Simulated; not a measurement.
# O6CoReSr2, a composed functional: a self-consistent calculation at fixed positions

Program: an electronic-structure code (development build), plane waves with its own PAW datasets. The cell is strained, with displaced atoms. It was generated, and needn't be a real material.

## Input

Lengths are in Å, energies in eV and positions fractional. Keys for the starting density, mixing and convergence are left out.

```yaml
crystal:
  lattice:
    - [0.015467, 5.594135, 0.125418]
    - [5.562309, 0.015467, -0.035486]
    - [2.814249, 2.715168, -3.853974]
  atoms:
    - { symbol: O, position: [0.247164, 0.303923, 0.977851] }
    - { symbol: O, position: [0.309105, 0.765725, 0.992949] }
    - { symbol: O, position: [0.767583, 0.678544, 0.026531] }
    - { symbol: O, position: [0.712836, 0.208833, 0.016121] }
    - { symbol: Co, position: [0.970111, 0.003785, 0.990807] }
    - { symbol: Re, position: [0.473145, 0.488561, 0.030977] }
    - { symbol: Sr, position: [0.779462, 0.28358, 0.471509] }
    - { symbol: Sr, position: [0.209213, 0.710382, 0.541864] }
    - { symbol: O, position: [0.252047, 0.246412, 0.509627] }
    - { symbol: O, position: [0.734344, 0.722457, 0.532241] }
kpoints:
  mp_grid: { grid: [4, 4, 5], shift: [0.5, 0.5, 0.5] }
magnetization:
  spin_polarized: false
scf:
  occupations: { method: fermi_dirac, width: 0.0707 }
  lower_state_search: "off"
hamiltonian:
  pseudopotentials: { kind: paw }
  xc:
    exchange: { pbe: { weight: 1.0, kappa: 0.918, mu: 0.2275 } }
    correlation: lyp
basis:
  ecutwfc: 420
```

## Result

- Free energy: -26520.5705 eV per cell, -2652.0570 eV per atom (its zero depends on the PAW datasets)
- Energy extrapolated to zero smearing: -26520.5089 eV per cell
- Valence electrons: 88
- k-points at the start of the run: 40
- Spin: not polarised

Electrons near each atom are the smooth valence density's integral over a sphere (radii in Å: O 0.95, Co 1.39, Re 1.40, Sr 1.40). The spheres may overlap, only waves up to 11 Å⁻¹ are summed, and the values aren't ionic charges.

| Atom | Electrons |
|---|---|
| O 1 | 5.80 |
| O 2 | 5.83 |
| O 3 | 5.79 |
| O 4 | 5.75 |
| Co 5 | 17.13 |
| Re 6 | 15.05 |
| Sr 7 | 8.13 |
| Sr 8 | 8.10 |
| O 9 | 5.81 |
| O 10 | 5.74 |

Long-wave Fourier components of the smooth valence density, as its integral over the cell times exp(-iG·r), in electrons:

| h k l | d, Å | Re | Im |
|---|---|---|---|
| 1 0 0 | 4.643 | 3.37 | 1.30 |
| 0 1 1 | 4.555 | 2.43 | 1.68 |
| 0 1 0 | 4.499 | -2.42 | -1.34 |
| 1 0 1 | 4.447 | 2.96 | 3.93 |
| 1 1 1 | 3.954 | 21.4 | 3.39 |
| 1 -1 0 | 3.931 | 20.9 | 3.70 |
| 0 0 1 | 3.896 | 22.2 | 0.28 |
| 1 -1 -1 | 2.826 | 18.8 | 4.17 |
| 1 1 0 | 2.808 | 17.8 | 3.01 |
| 2 0 1 | 2.795 | 19.6 | 8.10 |
| 0 2 1 | 2.781 | 21.2 | -1.52 |
| 1 1 2 | 2.744 | 18.0 | 2.82 |
| 1 -1 1 | 2.712 | 16.9 | 4.53 |
| 2 1 1 | 2.408 | -3.81 | 3.27 |

This state isn't known to be the ground state.
